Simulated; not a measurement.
# Li3TbBi2, PBE: a self-consistent calculation at fixed positions

Program: an electronic-structure code (development build), plane waves with its own PAW datasets. The cell is disordered. It was generated, and needn't be a real material.

## Input

Lengths are in Å, energies in eV and positions fractional. Keys for the starting density, mixing and convergence are left out.

```yaml
crystal:
  lattice:
    - [5.307188, -0.532422, 1.349192]
    - [0.057385, 5.806966, 0.281607]
    - [-0.435165, -0.073142, 4.865543]
  atoms:
    - { symbol: Li, position: [0.028731, 0.564462, 0.924893] }
    - { symbol: Li, position: [0.389116, 0.806675, 0.501379] }
    - { symbol: Li, position: [0.271772, 0.248446, 0.60359] }
    - { symbol: Tb, position: [0.78216, 0.027727, 0.001864] }
    - { symbol: Bi, position: [0.803264, 0.402927, 0.482648] }
    - { symbol: Bi, position: [0.49739, 0.501492, 0.056615] }
kpoints:
  mp_grid: { grid: [4, 3, 4], shift: [0.5, 0.0, 0.0] }
magnetization:
  spin_polarized: false
scf:
  occupations: { method: fermi_dirac }
  lower_state_search: "off"
hamiltonian:
  pseudopotentials: { kind: paw }
  xc: pbe
basis:
  ecutwfc: 420
```

## Result

- Free energy: -35346.5115 eV per cell, -5891.0853 eV per atom (its zero depends on the PAW datasets)
- Energy extrapolated to zero smearing: -35346.0400 eV per cell
- Valence electrons: 58
- k-points at the start of the run: 24
- Spin: not polarised

Electrons near each atom are the smooth valence density's integral over a sphere (radii in Å: Li 1.40, Tb 1.40, Bi 1.40). The spheres may overlap, only waves up to 11 Å⁻¹ are summed, and the values aren't ionic charges.

| Atom | Electrons |
|---|---|
| Li 1 | 2.77 |
| Li 2 | 2.51 |
| Li 3 | 2.64 |
| Tb 4 | 16.85 |
| Bi 5 | 12.96 |
| Bi 6 | 12.98 |

Long-wave Fourier components of the smooth valence density, as its integral over the cell times exp(-iG·r), in electrons:

| h k l | d, Å | Re | Im |
|---|---|---|---|
| 0 1 0 | 5.792 | -8.05 | -9.00 |
| 1 0 0 | 5.413 | -4.70 | 22.2 |
| 0 0 1 | 4.818 | 12.4 | -2.86 |
| 1 -1 0 | 4.126 | 0.46 | 8.61 |
| 1 0 1 | 3.930 | -3.76 | 10.5 |
| 1 1 0 | 3.803 | 14.4 | 2.67 |
| 0 1 1 | 3.789 | 9.93 | 7.05 |
| 0 1 -1 | 3.624 | 9.14 | 0.43 |
| 1 0 -1 | 3.339 | -7.70 | 2.87 |
| 1 -1 1 | 3.287 | 13.9 | 14.6 |
| 1 1 1 | 3.219 | 8.27 | 16.9 |
| 1 -1 -1 | 3.001 | 12.6 | 17.3 |
| 0 2 0 | 2.896 | 18.8 | 2.86 |
| 1 1 -1 | 2.796 | 9.54 | 24.0 |

This state isn't known to be the ground state.
